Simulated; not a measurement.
# S2Zn2, a composed functional: a self-consistent calculation at fixed positions

Program: an electronic-structure code (development build), plane waves with its own PAW datasets. The cell is a crystal's, with a point defect. It was generated, and needn't be a real material.

## Input

Lengths are in Å, energies in eV and positions fractional. Keys for the starting density, mixing and convergence are left out.

```yaml
crystal:
  lattice:
    - [-2.691043, 0.015444, 2.694155]
    - [2.645802, -0.011104, 2.648913]
    - [-0.026548, 5.309631, 0.00434]
  atoms:
    - { symbol: S, position: [0.997885, 0.020456, 0.03197] }
    - { symbol: Zn, position: [0.478881, 0.496863, 0.516969] }
    - { symbol: S, position: [0.006996, 0.537525, 0.240606] }
    - { symbol: Zn, position: [0.517006, 0.9955, 0.739729] }
kpoints:
  mp_grid: { grid: [3, 3, 2], shift: [0, 0, 0] }
magnetization:
  spin_polarized: false
scf:
  occupations: { method: gaussian, width: 0.0754 }
hamiltonian:
  pseudopotentials: { kind: paw }
  xc: { preset: r2scan0, exx: 0.208 }
basis:
  ecutwfc: 500
```

## Result

The hybrid ran on the mesh above. Its free energy and density were then corrected to a 5×5×4 mesh, by adding the change that an r2SCAN run showed between the two meshes.

- Free energy: -8459.0594 eV per cell, -2114.7648 eV per atom (its zero depends on the PAW datasets)
- Valence electrons: 36
- k-points at the start of the run: 10
- Spin: not polarised

Electrons near each atom are the smooth valence density's integral over a sphere (radii in Å: S 1.32, Zn 1.40). The spheres may overlap, only waves up to 11 Å⁻¹ are summed, and the values aren't ionic charges.

| Atom | Electrons |
|---|---|
| S 1 | 5.51 |
| Zn 2 | 11.57 |
| S 3 | 5.53 |
| Zn 4 | 11.51 |

Long-wave Fourier components of the smooth valence density, as its integral over the cell times exp(-iG·r), in electrons:

| h k l | d, Å | Re | Im |
|---|---|---|---|
| 0 0 1 | 5.309 | -6.44 | 6.20 |
| 1 0 0 | 3.808 | -11.9 | -0.35 |
| 0 1 0 | 3.744 | 0.07 | 0.46 |
| 1 0 1 | 3.106 | 11.0 | -11.7 |
| 1 0 -1 | 3.082 | 12.7 | 13.7 |
| 0 1 -1 | 3.068 | 10.0 | -9.77 |
| 0 1 1 | 3.051 | 10.6 | 9.42 |
| 1 1 0 | 2.671 | 0.00 | 2.15 |
| 1 -1 0 | 2.668 | 0.04 | 1.82 |
| 0 0 2 | 2.655 | -0.27 | -3.93 |
| 1 -1 1 | 2.393 | -6.61 | -5.90 |
| 1 1 1 | 2.388 | -5.58 | -6.58 |
| 1 1 -1 | 2.385 | -4.97 | 4.02 |
| 1 -1 -1 | 2.374 | -4.03 | 4.53 |

This state isn't known to be the ground state.
